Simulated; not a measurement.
# ZrB2, a composed functional: a self-consistent calculation at fixed positions

Program: an electronic-structure code (development build), plane waves with its own PAW datasets. The cell matches entry 1510857 of the Crystallography Open Database, at 0.976 times its volume per atom.

## Input

Lengths are in Å, energies in eV and positions fractional. Keys for the starting density, mixing and convergence are left out.

```yaml
crystal:
  lattice:
    - [1.571994, 2.722773, 0.0]
    - [-1.571994, 2.722773, 0.0]
    - [0.0, 0.0, 3.504009]
  atoms:
    - { symbol: Zr, position: [0.0, 0.0, 0.0] }
    - { symbol: B, position: [0.3333, 0.3334, 0.5] }
    - { symbol: B, position: [0.6666, 0.6667, 0.5] }
kpoints:
  mp_grid: { grid: [7, 7, 5], shift: [0.0, 0.0, 0.0] }
magnetization:
  spin_polarized: false
scf:
  occupations: { method: fermi_dirac }
  lower_state_search: "off"
hamiltonian:
  pseudopotentials: { kind: paw }
  xc: { exchange: slater, correlation: pbe }
basis:
  ecutwfc: 420
```

## Result

- Free energy: -4328.5595 eV per cell, -1442.8532 eV per atom (its zero depends on the PAW datasets)
- Energy extrapolated to zero smearing: -4328.5487 eV per cell
- Valence electrons: 18
- k-points at the start of the run: 48
- Spin: not polarised

Electrons near each atom are the smooth valence density's integral over a sphere (radii in Å: Zr 1.40, B 1.15). The spheres may overlap, only waves up to 11 Å⁻¹ are summed, and the values aren't ionic charges.

| Atom | Electrons |
|---|---|
| Zr 1 | 10.46 |
| B 2 | 3.23 |
| B 3 | 3.23 |

Long-wave Fourier components of the smooth valence density, as its integral over the cell times exp(-iG·r), in electrons:

| h k l | d, Å | Re | Im |
|---|---|---|---|
| 0 0 1 | 3.504 | 3.65 | 0.00 |
| 0 1 0 | 2.723 | 4.04 | 0.00 |
| 1 0 0 | 2.723 | 4.04 | 0.00 |
| 1 1 0 | 2.723 | 4.04 | 0.00 |
| 0 1 1 | 2.150 | 4.24 | 0.00 |
| 0 1 -1 | 2.150 | 4.24 | 0.00 |
| 1 0 1 | 2.150 | 4.24 | 0.00 |
| 1 0 -1 | 2.150 | 4.24 | 0.00 |
| 1 1 1 | 2.150 | 4.24 | 0.00 |
| 1 1 -1 | 2.150 | 4.24 | 0.00 |
| 0 0 2 | 1.752 | 2.81 | 0.00 |
| 1 -1 0 | 1.572 | 1.82 | 0.00 |
| 1 2 0 | 1.572 | 1.82 | 0.00 |
| 2 1 0 | 1.572 | 1.82 | 0.00 |

This state isn't known to be the ground state.
